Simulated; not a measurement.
# F6FeNb, PBE +U: a self-consistent calculation at fixed positions

Program: an electronic-structure code (development build), plane waves with its own PAW datasets. The cell is strained, with displaced atoms. It was generated, and needn't be a real material.

## Input

Lengths are in Å, energies in eV and positions fractional. Keys for the starting density, mixing and convergence are left out.

```yaml
crystal:
  lattice:
    - [2.830458, 4.812034, -0.062255]
    - [-2.604878, 4.681795, -0.036589]
    - [-0.097629, -3.214494, 4.756931]
  atoms:
    - { symbol: F, position: [0.355493, 0.171477, 0.251925] }
    - { symbol: F, position: [0.746922, 0.362836, 0.280445] }
    - { symbol: F, position: [0.175765, 0.72172, 0.269169] }
    - { symbol: F, position: [0.630217, 0.836414, 0.744282] }
    - { symbol: F, position: [0.266645, 0.647937, 0.748861] }
    - { symbol: F, position: [0.825704, 0.246119, 0.733692] }
    - { symbol: Fe, position: [0.993852, 0.993824, 0.996404] }
    - { symbol: Nb, position: [0.505663, 0.49896, 0.49836] }
kpoints:
  mp_grid: { grid: [4, 4, 4], shift: [0.5, 0.5, 0.5] }
magnetization:
  spin_polarized: true
scf:
  occupations: { method: fermi_dirac, width: 0.0825 }
hamiltonian:
  pseudopotentials: { kind: paw }
  xc: pbe
  hubbard:
    projectors: all-electron-ortho-atomic
    sites: [{ species: Fe, l: d, u_eff: 3.87 }]
basis:
  ecutwfc: 420
```

## Result

- Free energy: -13885.9272 eV per cell, -1735.7409 eV per atom (its zero depends on the PAW datasets)
- Energy extrapolated to zero smearing: -13885.8834 eV per cell
- Valence electrons: 71
- k-points at the start of the run: 32
- Spin: collinear
- Total spin moment of the cell: about 3.0 μB

Electrons near each atom are the smooth valence density's integral over a sphere (radii in Å: F 0.96, Fe 1.40, Nb 1.40). The spheres may overlap, only waves up to 11 Å⁻¹ are summed, and the values aren't ionic charges. The spin moments are the program's own, from other spheres that don't overlap.

| Atom | Electrons | Spin moment, μB |
|---|---|---|
| F 1 | 6.76 | 0.01 |
| F 2 | 6.75 | 0.00 |
| F 3 | 6.79 | 0.00 |
| F 4 | 6.78 | 0.01 |
| F 5 | 6.73 | 0.01 |
| F 6 | 6.76 | 0.01 |
| Fe 7 | 15.02 | 3.36 |
| Nb 8 | 12.34 | -0.36 |

Eigenvalues of the Hubbard occupation matrices (spin up; spin down):

- Fe 7 3d: 0.99 0.99 1.00 1.00 1.00; 0.03 0.04 0.06 0.17 0.99

Long-wave Fourier components of the smooth valence density, as its integral over the cell times exp(-iG·r), in electrons:

| h k l | d, Å | Re | Im |
|---|---|---|---|
| 0 0 1 | 4.723 | 1.08 | 0.37 |
| 1 0 0 | 4.532 | 0.84 | 0.44 |
| 1 1 -1 | 4.525 | 0.58 | 0.27 |
| 0 1 0 | 4.388 | 1.54 | 0.46 |
| 1 0 -1 | 4.015 | 28.8 | -0.45 |
| 1 1 0 | 3.904 | 29.2 | 0.74 |
| 0 1 -1 | 3.874 | 29.6 | -0.92 |
| 1 1 -2 | 2.866 | 10.6 | -1.95 |
| 1 0 1 | 2.828 | 9.92 | -1.21 |
| 0 1 1 | 2.807 | 10.8 | 2.82 |
| 2 1 -1 | 2.790 | 5.22 | 0.90 |
| 1 -1 0 | 2.715 | 2.99 | 1.08 |
| 1 2 -1 | 2.677 | 3.12 | -0.67 |
| 1 0 -2 | 2.462 | 7.11 | 0.64 |

This state isn't known to be the ground state.
